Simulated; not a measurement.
# P2, a composed functional: a self-consistent calculation at fixed positions

Program: an electronic-structure code (development build), plane waves with its own PAW datasets. The cell is a known structure type with other elements put in, then strained and with its atoms displaced. It was generated, and needn't be a real material.

## Input

Lengths are in Å, energies in eV and positions fractional. Keys for the starting density, mixing and convergence are left out.

```yaml
crystal:
  lattice:
    - [1.740672, 2.987702, 0.022485]
    - [-1.731554, 2.982438, -0.010429]
    - [0.02743, -1.983604, 3.209489]
  atoms:
    - { symbol: P, position: [0.256634, 0.221025, 0.702544] }
    - { symbol: P, position: [0.776714, 0.77468, 0.338427] }
kpoints:
  mp_grid: { grid: [6, 6, 6], shift: [0.5, 0.5, 0.5] }
magnetization:
  spin_polarized: false
scf:
  occupations: { method: fermi_dirac }
  lower_state_search: "off"
hamiltonian:
  pseudopotentials: { kind: paw }
  xc: { exchange: r2scan, correlation: pbesol }
basis:
  ecutwfc: 500
```

## Result

- Free energy: -1523.0328 eV per cell, -761.5164 eV per atom (its zero depends on the PAW datasets)
- Energy extrapolated to zero smearing: -1523.0291 eV per cell
- Valence electrons: 10
- k-points at the start of the run: 108
- Spin: not polarised

Electrons near each atom are the smooth valence density's integral over a sphere (radii in Å: P 1.39). The spheres may overlap, only waves up to 11 Å⁻¹ are summed, and the values aren't ionic charges.

| Atom | Electrons |
|---|---|
| P 1 | 4.65 |
| P 2 | 4.65 |

Long-wave Fourier components of the smooth valence density, as its integral over the cell times exp(-iG·r), in electrons:

| h k l | d, Å | Re | Im |
|---|---|---|---|
| 0 0 1 | 3.213 | -1.55 | 0.20 |
| 1 0 0 | 2.884 | 0.20 | -0.02 |
| 0 1 0 | 2.850 | 0.51 | 0.01 |
| 1 1 -1 | 2.848 | 0.59 | 0.02 |
| 0 1 -1 | 2.562 | -2.23 | -0.32 |
| 1 1 0 | 2.542 | -2.20 | 0.20 |
| 1 0 -1 | 2.529 | -2.10 | -0.05 |
| 1 0 1 | 1.897 | 0.27 | -0.06 |
| 1 1 -2 | 1.871 | 0.17 | 0.03 |
| 0 1 1 | 1.865 | 0.16 | -0.02 |
| 2 1 -1 | 1.729 | -0.05 | 0.00 |
| 1 2 -1 | 1.724 | -0.05 | 0.00 |
| 0 1 -2 | 1.632 | -0.14 | -0.04 |
| 1 1 1 | 1.622 | -0.15 | 0.03 |

This state isn't known to be the ground state.
